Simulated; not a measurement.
# O4BrNdBi2, PBE: a self-consistent calculation at fixed positions

Program: an electronic-structure code (development build), plane waves with its own PAW datasets. The cell is a known structure type with other elements put in, then strained and with its atoms displaced. It was generated, and needn't be a real material.

## Input

Lengths are in Å, energies in eV and positions fractional. Keys for the starting density, mixing and convergence are left out.

```yaml
crystal:
  lattice:
    - [3.954668, -0.011397, 0.001248]
    - [-0.011397, 3.998966, -0.02876]
    - [0.002939, -0.06771, 9.207321]
  atoms:
    - { symbol: O, position: [0.500762, 0.006436, 0.839616] }
    - { symbol: O, position: [0.009617, 0.503142, 0.847282] }
    - { symbol: O, position: [0.487308, 0.002358, 0.152988] }
    - { symbol: O, position: [0.006829, 0.494507, 0.154446] }
    - { symbol: Br, position: [0.991021, 0.002325, 0.503431] }
    - { symbol: Nd, position: [0.997989, 0.007878, 0.002295] }
    - { symbol: Bi, position: [0.501835, 0.494479, 0.729045] }
    - { symbol: Bi, position: [0.495371, 0.503003, 0.271165] }
kpoints:
  mp_grid: { grid: [5, 5, 2], shift: [0.0, 0.0, 0.5] }
magnetization:
  spin_polarized: false
scf:
  occupations: { method: fermi_dirac }
  lower_state_search: "off"
hamiltonian:
  pseudopotentials: { kind: paw }
  xc: pbe
basis:
  ecutwfc: 420
```

## Result

- Free energy: -37180.7372 eV per cell, -4647.5921 eV per atom (its zero depends on the PAW datasets)
- Energy extrapolated to zero smearing: -37180.4300 eV per cell
- Valence electrons: 75
- k-points at the start of the run: 25
- Spin: not polarised

Electrons near each atom are the smooth valence density's integral over a sphere (radii in Å: O 0.95, Br 1.40, Nd 1.40, Bi 1.40). The spheres may overlap, only waves up to 11 Å⁻¹ are summed, and the values aren't ionic charges.

| Atom | Electrons |
|---|---|
| O 1 | 5.67 |
| O 2 | 5.67 |
| O 3 | 5.67 |
| O 4 | 5.68 |
| Br 5 | 6.05 |
| Nd 6 | 11.54 |
| Bi 7 | 12.70 |
| Bi 8 | 12.68 |

Long-wave Fourier components of the smooth valence density, as its integral over the cell times exp(-iG·r), in electrons:

| h k l | d, Å | Re | Im |
|---|---|---|---|
| 0 0 1 | 9.207 | 15.8 | 0.09 |
| 0 0 2 | 4.603 | -14.4 | -0.61 |
| 0 1 0 | 3.999 | -6.77 | -1.01 |
| 1 0 0 | 3.955 | -6.75 | -0.74 |
| 0 1 -1 | 3.687 | 6.31 | -0.65 |
| 0 1 1 | 3.648 | 7.01 | -0.40 |
| 1 0 1 | 3.634 | 6.32 | -0.84 |
| 1 0 -1 | 3.633 | 7.62 | -0.39 |
| 0 0 3 | 3.069 | -7.90 | -0.60 |
| 0 1 -2 | 3.041 | 24.9 | 0.40 |
| 1 0 2 | 3.001 | 24.7 | 0.50 |
| 1 0 -2 | 2.999 | 25.0 | 0.79 |
| 0 1 2 | 2.997 | 23.9 | -0.65 |
| 1 -1 0 | 2.820 | 5.85 | 0.52 |

This state isn't known to be the ground state.
